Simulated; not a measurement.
# YGe2Rh2, PBE: a self-consistent calculation at fixed positions

Program: an electronic-structure code (development build), plane waves with its own PAW datasets. The cell is a known structure type with other elements put in, at an estimated volume. It was generated, and needn't be a real material.

## Input

Lengths are in Å, energies in eV and positions fractional. Keys for the starting density, mixing and convergence are left out.

```yaml
crystal:
  lattice:
    - [0.0, 4.134537, 0.0]
    - [4.134537, 0.0, 0.0]
    - [2.067269, 2.067269, -5.087399]
  atoms:
    - { symbol: "Y", position: [0.0, 0.0, 0.0] }
    - { symbol: Ge, position: [0.375, 0.375, 0.25] }
    - { symbol: Ge, position: [0.625, 0.625, 0.75] }
    - { symbol: Rh, position: [0.75, 0.25, 0.5] }
    - { symbol: Rh, position: [0.25, 0.75, 0.5] }
kpoints:
  mp_grid: { grid: [5, 5, 4], shift: [0.0, 0.0, 0.5] }
magnetization:
  spin_polarized: false
scf:
  occupations: { method: gaussian, width: 0.0107 }
  lower_state_search: "off"
hamiltonian:
  pseudopotentials: { kind: paw }
  xc: pbe
basis:
  ecutwfc: 420
```

## Result

- Free energy: -25248.8155 eV per cell, -5049.7631 eV per atom (its zero depends on the PAW datasets)
- Energy extrapolated to zero smearing: -25248.8155 eV per cell
- Valence electrons: 73
- k-points at the start of the run: 30
- Spin: not polarised

Electrons near each atom are the smooth valence density's integral over a sphere (radii in Å: Y 1.40, Ge 1.40, Rh 1.40). The spheres may overlap, only waves up to 11 Å⁻¹ are summed, and the values aren't ionic charges.

| Atom | Electrons |
|---|---|
| Y 1 | 8.90 |
| Ge 2 | 13.44 |
| Ge 3 | 13.44 |
| Rh 4 | 16.51 |
| Rh 5 | 16.51 |

Long-wave Fourier components of the smooth valence density, as its integral over the cell times exp(-iG·r), in electrons:

| h k l | d, Å | Re | Im |
|---|---|---|---|
| 0 0 1 | 5.087 | -20.6 | 0.00 |
| 0 1 0 | 3.830 | -8.79 | 0.00 |
| 0 1 1 | 3.830 | -8.79 | 0.00 |
| 1 0 0 | 3.830 | -8.79 | 0.00 |
| 1 0 1 | 3.830 | -8.79 | 0.00 |
| 1 1 1 | 2.924 | 3.06 | 0.00 |
| 1 -1 0 | 2.924 | 3.05 | 0.00 |
| 0 1 -1 | 2.622 | 17.0 | 0.00 |
| 0 1 2 | 2.622 | 17.0 | 0.00 |
| 1 0 2 | 2.622 | 17.0 | 0.00 |
| 1 0 -1 | 2.622 | 17.0 | 0.00 |
| 0 0 2 | 2.544 | 4.84 | 0.00 |
| 1 1 0 | 2.535 | 22.4 | 0.00 |
| 1 1 2 | 2.535 | 22.4 | 0.00 |

This state isn't known to be the ground state.
